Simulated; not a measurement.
# Li2Be2B2O6, PBE: a self-consistent calculation at fixed positions

Program: an electronic-structure code (development build), plane waves with its own PAW datasets. The cell is disordered. It was generated, and needn't be a real material.

## Input

Lengths are in Å, energies in eV and positions fractional. Keys for the starting density, mixing and convergence are left out.

```yaml
crystal:
  lattice:
    - [4.834164, 0.814442, -0.062987]
    - [-0.800724, 4.528533, -0.469963]
    - [0.465976, 0.321947, 5.085568]
  atoms:
    - { symbol: Li, position: [0.719155, 0.866597, 0.556463] }
    - { symbol: Li, position: [0.906296, 0.269602, 0.118718] }
    - { symbol: Be, position: [0.158251, 0.106087, 0.473444] }
    - { symbol: Be, position: [0.536751, 0.361406, 0.460691] }
    - { symbol: B, position: [0.933072, 0.75712, 0.93338] }
    - { symbol: B, position: [0.438839, 0.597238, 0.123992] }
    - { symbol: O, position: [0.306563, 0.715055, 0.499395] }
    - { symbol: O, position: [0.066862, 0.711865, 0.262464] }
    - { symbol: O, position: [0.499336, 0.009021, 0.208966] }
    - { symbol: O, position: [0.286077, 0.339807, 0.851089] }
    - { symbol: O, position: [0.035037, 0.494241, 0.634039] }
    - { symbol: O, position: [0.652029, 0.422545, 0.8183] }
kpoints:
  mp_grid: { grid: [4, 4, 4], shift: [0.0, 0.0, 0.5] }
magnetization:
  spin_polarized: false
scf:
  occupations: { method: fermi_dirac }
  lower_state_search: "off"
hamiltonian:
  pseudopotentials: { kind: paw }
  xc: pbe
basis:
  ecutwfc: 420
```

## Result

- Free energy: -4292.3225 eV per cell, -357.6935 eV per atom (its zero depends on the PAW datasets)
- Energy extrapolated to zero smearing: -4292.2494 eV per cell
- Valence electrons: 52
- k-points at the start of the run: 32
- Spin: not polarised

Electrons near each atom are the smooth valence density's integral over a sphere (radii in Å: Li 1.40, Be 1.31, B 1.15, O 0.95). The spheres may overlap, only waves up to 11 Å⁻¹ are summed, and the values aren't ionic charges.

| Atom | Electrons |
|---|---|
| Li 1 | 2.89 |
| Li 2 | 2.87 |
| Be 3 | 1.70 |
| Be 4 | 1.88 |
| B 5 | 2.23 |
| B 6 | 2.30 |
| O 7 | 5.54 |
| O 8 | 5.53 |
| O 9 | 5.47 |
| O 10 | 5.42 |
| O 11 | 5.43 |
| O 12 | 5.48 |

Long-wave Fourier components of the smooth valence density, as its integral over the cell times exp(-iG·r), in electrons:

| h k l | d, Å | Re | Im |
|---|---|---|---|
| 0 0 1 | 5.090 | -1.75 | 0.70 |
| 1 0 0 | 4.884 | -0.56 | -6.11 |
| 0 1 0 | 4.616 | -9.83 | 3.94 |
| 1 0 1 | 3.688 | -4.22 | 4.81 |
| 0 1 -1 | 3.516 | -7.60 | 2.77 |
| 1 0 -1 | 3.380 | -0.95 | 2.82 |
| 1 -1 0 | 3.358 | -8.63 | -1.29 |
| 1 1 0 | 3.351 | -2.40 | 6.29 |
| 0 1 1 | 3.329 | 7.60 | -19.3 |
| 1 -1 1 | 2.941 | 6.06 | 4.44 |
| 1 1 1 | 2.825 | 0.62 | -0.90 |
| 1 1 -1 | 2.774 | -1.82 | 0.27 |
| 1 -1 -1 | 2.682 | 6.69 | -11.8 |
| 0 0 2 | 2.545 | -5.30 | -1.31 |

This state isn't known to be the ground state.
